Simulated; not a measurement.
# Fe2V2O8, r2SCAN: a self-consistent calculation at fixed positions

Program: an electronic-structure code (development build), plane waves with its own PAW datasets. The cell matches entry 1544379 of the Crystallography Open Database, at 1.029 times its volume per atom.

## Input

Lengths are in Å, energies in eV and positions fractional. Keys for the starting density, mixing and convergence are left out.

```yaml
crystal:
  lattice:
    - [2.840836, 4.175348, 0.0]
    - [2.840836, -4.175348, 0.0]
    - [0.0, 0.0, -6.169646]
  atoms:
    - { symbol: Fe, position: [0.0, 0.0, 0.0] }
    - { symbol: Fe, position: [0.0, 0.0, 0.5] }
    - { symbol: V, position: [0.3599, 0.6401, 0.75] }
    - { symbol: V, position: [0.6401, 0.3599, 0.25] }
    - { symbol: O, position: [0.2413, 0.7587, 0.9676] }
    - { symbol: O, position: [0.7587, 0.2413, 0.4676] }
    - { symbol: O, position: [0.7587, 0.2413, 0.0324] }
    - { symbol: O, position: [0.2413, 0.7587, 0.5324] }
    - { symbol: O, position: [0.2154, 0.2552, 0.75] }
    - { symbol: O, position: [0.7846, 0.7448, 0.25] }
    - { symbol: O, position: [0.2552, 0.2154, 0.25] }
    - { symbol: O, position: [0.7448, 0.7846, 0.75] }
kpoints:
  mp_grid: { grid: [4, 4, 3], shift: [0.0, 0.0, 0.5] }
magnetization:
  spin_polarized: false
scf:
  occupations: { method: gaussian, width: 0.026 }
  lower_state_search: "off"
hamiltonian:
  pseudopotentials: { kind: paw }
  xc: r2scan
basis:
  ecutwfc: 500
```

## Result

- Free energy: -19355.4911 eV per cell, -1612.9576 eV per atom (its zero depends on the PAW datasets)
- Energy extrapolated to zero smearing: -19355.4879 eV per cell
- Valence electrons: 106
- k-points at the start of the run: 14
- Spin: not polarised

Electrons near each atom are the smooth valence density's integral over a sphere (radii in Å: Fe 1.40, V 1.40, O 0.95). The spheres may overlap, only waves up to 11 Å⁻¹ are summed, and the values aren't ionic charges.

| Atom | Electrons |
|---|---|
| Fe 1 | 15.77 |
| Fe 2 | 15.77 |
| V 3 | 14.47 |
| V 4 | 14.47 |
| O 5 | 5.71 |
| O 6 | 5.71 |
| O 7 | 5.71 |
| O 8 | 5.71 |
| O 9 | 5.68 |
| O 10 | 5.68 |
| O 11 | 5.68 |
| O 12 | 5.68 |

Long-wave Fourier components of the smooth valence density, as its integral over the cell times exp(-iG·r), in electrons:

| h k l | d, Å | Re | Im |
|---|---|---|---|
| 0 1 0 | 4.697 | 17.0 | 0.00 |
| 1 0 0 | 4.697 | 17.0 | 0.00 |
| 1 -1 0 | 4.175 | 21.6 | 0.00 |
| 0 1 1 | 3.737 | -18.1 | 0.00 |
| 0 1 -1 | 3.737 | 18.1 | 0.00 |
| 1 0 1 | 3.737 | 18.1 | 0.00 |
| 1 0 -1 | 3.737 | -18.1 | 0.00 |
| 1 -1 1 | 3.458 | -21.7 | 0.00 |
| 1 -1 -1 | 3.458 | 21.7 | 0.00 |
| 0 0 2 | 3.085 | 4.57 | 0.00 |
| 1 1 0 | 2.841 | 37.6 | 0.00 |
| 0 1 2 | 2.579 | 29.2 | 0.00 |
| 0 1 -2 | 2.579 | 29.2 | 0.00 |
| 1 0 2 | 2.579 | 29.2 | 0.00 |

This state isn't known to be the ground state.
